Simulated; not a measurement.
# Li4Pb2Cd2, a composed functional: a self-consistent calculation at fixed positions

Program: an electronic-structure code (development build), plane waves with its own PAW datasets. The cell is strained, with displaced atoms. It was generated, and needn't be a real material.

## Input

Lengths are in Å, energies in eV and positions fractional. Keys for the starting density, mixing and convergence are left out.

```yaml
crystal:
  lattice:
    - [-3.518518, 7.051146, 3.234302]
    - [3.397714, -0.121102, 3.355701]
    - [3.324189, 3.452197, -0.047577]
  atoms:
    - { symbol: Li, position: [0.132789, 0.368021, 0.233809] }
    - { symbol: Li, position: [0.635681, 0.892048, 0.241787] }
    - { symbol: Pb, position: [0.014107, 0.002546, 0.009443] }
    - { symbol: Pb, position: [0.509688, 0.529637, 0.977582] }
    - { symbol: Cd, position: [0.362092, 0.116365, 0.751925] }
    - { symbol: Cd, position: [0.859006, 0.635218, 0.760855] }
    - { symbol: Li, position: [0.261399, 0.764575, 0.483412] }
    - { symbol: Li, position: [0.751994, 0.261148, 0.498524] }
kpoints:
  mp_grid: { grid: [3, 5, 5], shift: [0.0, 0.0, 0.0] }
magnetization:
  spin_polarized: false
scf:
  occupations: { method: gaussian, width: 0.17 }
  lower_state_search: "off"
hamiltonian:
  pseudopotentials: { kind: paw }
  xc:
    exchange: { pbe: { weight: 1.0, kappa: 0.849, mu: 0.2318 } }
    correlation: lda
basis:
  ecutwfc: 420
```

## Result

- Free energy: -41522.6359 eV per cell, -5190.3295 eV per atom (its zero depends on the PAW datasets)
- Energy extrapolated to zero smearing: -41522.6228 eV per cell
- Valence electrons: 80
- k-points at the start of the run: 38
- Spin: not polarised

Electrons near each atom are the smooth valence density's integral over a sphere (radii in Å: Li 1.40, Pb 1.40, Cd 1.40). The spheres may overlap, only waves up to 11 Å⁻¹ are summed, and the values aren't ionic charges.

| Atom | Electrons |
|---|---|
| Li 1 | 2.61 |
| Li 2 | 2.59 |
| Pb 3 | 12.23 |
| Pb 4 | 12.22 |
| Cd 5 | 18.86 |
| Cd 6 | 18.85 |
| Li 7 | 2.53 |
| Li 8 | 2.54 |

Long-wave Fourier components of the smooth valence density, as its integral over the cell times exp(-iG·r), in electrons:

| h k l | d, Å | Re | Im |
|---|---|---|---|
| 1 0 0 | 7.897 | -0.42 | -0.08 |
| 1 0 1 | 4.197 | 0.36 | -1.94 |
| 0 1 0 | 4.111 | 1.78 | 2.74 |
| 0 1 1 | 4.047 | -2.02 | 1.42 |
| 1 -1 0 | 4.042 | 18.3 | -26.9 |
| 2 0 0 | 3.949 | 8.61 | 24.2 |
| 0 0 1 | 3.931 | 16.4 | 27.6 |
| 1 1 1 | 3.860 | 16.0 | -29.1 |
| 2 0 1 | 3.516 | -12.1 | -6.02 |
| 1 -1 -1 | 3.389 | -11.7 | -3.80 |
| 1 1 0 | 3.348 | -12.3 | -5.56 |
| 2 -1 0 | 3.239 | 1.48 | -0.17 |
| 1 0 -1 | 3.090 | 1.13 | 2.08 |
| 2 1 1 | 3.082 | -1.48 | -1.81 |

This state isn't known to be the ground state.
